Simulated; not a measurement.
# BaMg2Li2Si2Cd4Se4, a composed functional: a self-consistent calculation at fixed positions

Program: an electronic-structure code (development build), plane waves with its own PAW datasets. The cell is a stack of two films. It was generated, and needn't be a real material.

## Input

Lengths are in Å, energies in eV and positions fractional. Keys for the starting density, mixing and convergence are left out.

```yaml
crystal:
  lattice:
    - [4.34335, -0.056603, 0.00494]
    - [0.102628, -7.764447, 0.087871]
    - [0.012373, -0.121368, 11.026402]
  atoms:
    - { symbol: Ba, position: [0.47608, 0.684539, 0.264874] }
    - { symbol: Mg, position: [0.527437, 0.309909, 0.354412] }
    - { symbol: Mg, position: [0.513708, 0.05542, 0.143628] }
    - { symbol: Li, position: [0.022399, 0.974138, 0.314062] }
    - { symbol: Li, position: [0.018862, 0.351015, 0.169414] }
    - { symbol: Si, position: [0.023172, 0.858378, 0.043472] }
    - { symbol: Si, position: [0.515369, 0.335349, 0.037871] }
    - { symbol: Cd, position: [0.16672, 0.262176, 0.621697] }
    - { symbol: Cd, position: [0.600864, 0.226234, 0.885685] }
    - { symbol: Cd, position: [0.638011, 0.7271, 0.536265] }
    - { symbol: Cd, position: [0.11581, 0.747407, 0.807867] }
    - { symbol: Se, position: [0.159319, 0.645798, 0.625418] }
    - { symbol: Se, position: [0.654322, 0.636405, 0.912853] }
    - { symbol: Se, position: [0.606874, 0.155091, 0.518388] }
    - { symbol: Se, position: [0.156532, 0.162885, 0.801029] }
kpoints:
  mp_grid: { grid: [4, 3, 2], shift: [0.5, 0.5, 0.0] }
magnetization:
  spin_polarized: false
scf:
  occupations: { method: fermi_dirac }
  lower_state_search: "off"
hamiltonian:
  pseudopotentials: { kind: paw }
  xc:
    exchange: { pbe: { weight: 1.0, kappa: 1.041, mu: 0.1146 } }
    correlation: { pbe: { weight: 1.0, beta: 0.0676 } }
basis:
  ecutwfc: 420
```

## Result

- Free energy: -65620.6096 eV per cell, -4374.7073 eV per atom (its zero depends on the PAW datasets)
- Energy extrapolated to zero smearing: -65620.4805 eV per cell
- Valence electrons: 188
- k-points at the start of the run: 12
- Spin: not polarised

Electrons near each atom are the smooth valence density's integral over a sphere (radii in Å: Ba 1.40, Mg 1.40, Li 1.40, Si 1.40, Cd 1.40, Se 1.40). The spheres may overlap, only waves up to 11 Å⁻¹ are summed, and the values aren't ionic charges.

| Atom | Electrons |
|---|---|
| Ba 1 | 7.44 |
| Mg 2 | 9.19 |
| Mg 3 | 9.04 |
| Li 4 | 2.50 |
| Li 5 | 2.69 |
| Si 6 | 2.88 |
| Si 7 | 4.12 |
| Cd 8 | 19.19 |
| Cd 9 | 19.43 |
| Cd 10 | 18.86 |
| Cd 11 | 19.08 |
| Se 12 | 15.44 |
| Se 13 | 14.96 |
| Se 14 | 15.23 |
| Se 15 | 15.71 |

Long-wave Fourier components of the smooth valence density, as its integral over the cell times exp(-iG·r), in electrons:

| h k l | d, Å | Re | Im |
|---|---|---|---|
| 0 0 1 | 11.024 | -12.9 | 52.8 |
| 0 1 0 | 7.761 | -0.87 | -8.23 |
| 0 1 1 | 6.414 | 2.97 | -6.36 |
| 0 1 -1 | 6.281 | 4.98 | 4.24 |
| 0 0 2 | 5.512 | 5.40 | 5.47 |
| 0 1 2 | 4.542 | 0.48 | -0.99 |
| 0 1 -2 | 4.447 | -6.88 | 1.36 |
| 1 0 0 | 4.342 | -24.1 | -5.29 |
| 1 0 1 | 4.043 | 22.7 | 32.4 |
| 1 0 -1 | 4.038 | -21.5 | -20.1 |
| 0 2 0 | 3.881 | -78.9 | -51.5 |
| 1 1 0 | 3.833 | -7.59 | 14.9 |
| 1 -1 0 | 3.748 | 2.73 | -15.7 |
| 0 2 1 | 3.686 | 46.4 | -41.2 |

This state isn't known to be the ground state.
